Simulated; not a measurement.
# Sn2Sr2Zn2, HSE06: a self-consistent calculation at fixed positions

Program: an electronic-structure code (development build), plane waves with its own PAW datasets. The cell is a known structure type with other elements put in, at an estimated volume. It was generated, and needn't be a real material.

## Input

Lengths are in Å, energies in eV and positions fractional. Keys for the starting density, mixing and convergence are left out.

```yaml
crystal:
  lattice:
    - [4.556869, 0.0, 0.0]
    - [-2.278435, 3.94637, 0.0]
    - [0.0, 0.0, 9.871343]
  atoms:
    - { symbol: Sn, position: [0.3333, 0.6667, 0.25] }
    - { symbol: Sn, position: [0.6666, 0.3333, 0.75] }
    - { symbol: Sr, position: [0.0, 0.0, 0.0] }
    - { symbol: Sr, position: [0.0, 0.0, 0.5] }
    - { symbol: Zn, position: [0.3333, 0.6667, 0.75] }
    - { symbol: Zn, position: [0.6666, 0.3333, 0.25] }
kpoints:
  mp_grid: { grid: [3, 3, 1], shift: [0, 0, 0] }
magnetization:
  spin_polarized: false
scf:
  occupations: { method: fermi_dirac }
hamiltonian:
  pseudopotentials: { kind: paw }
  xc: hse06
basis:
  ecutwfc: 420
```

## Result

The hybrid ran on the mesh above. Its free energy and density were then corrected to a 5×5×2 mesh, by adding the change that a PBE run showed between the two meshes.

- Free energy: -25791.3733 eV per cell, -4298.5622 eV per atom (its zero depends on the PAW datasets)
- Valence electrons: 72
- k-points at the start of the run: 4
- Spin: not polarised

Electrons near each atom are the smooth valence density's integral over a sphere (radii in Å: Sn 1.40, Sr 1.40, Zn 1.40). The spheres may overlap, only waves up to 11 Å⁻¹ are summed, and the values aren't ionic charges.

| Atom | Electrons |
|---|---|
| Sn 1 | 12.39 |
| Sn 2 | 12.39 |
| Sr 3 | 7.95 |
| Sr 4 | 7.95 |
| Zn 5 | 11.25 |
| Zn 6 | 11.25 |

Long-wave Fourier components of the smooth valence density, as the integral over the cell of the density times exp(-iG·r), in electrons:

| h k l | d, Å | Re | Im |
|---|---|---|---|
| 0 0 2 | 4.936 | -29.2 | 0.00 |
| 0 1 0 | 3.946 | -7.66 | 0.00 |
| 1 0 0 | 3.946 | -7.68 | -0.01 |
| 1 -1 0 | 3.946 | -7.68 | -0.01 |
| 0 1 1 | 3.664 | 0.48 | 0.00 |
| 0 1 -1 | 3.664 | -0.48 | 0.00 |
| 1 0 1 | 3.664 | -0.48 | 0.00 |
| 1 0 -1 | 3.664 | 0.48 | 0.00 |
| 1 -1 1 | 3.664 | 0.48 | 0.00 |
| 1 -1 -1 | 3.664 | -0.48 | 0.00 |
| 0 1 2 | 3.082 | 26.4 | 0.00 |
| 0 1 -2 | 3.082 | 26.4 | 0.00 |
| 1 0 2 | 3.082 | 26.4 | 0.01 |
| 1 0 -2 | 3.082 | 26.4 | 0.01 |

This state isn't known to be the ground state.
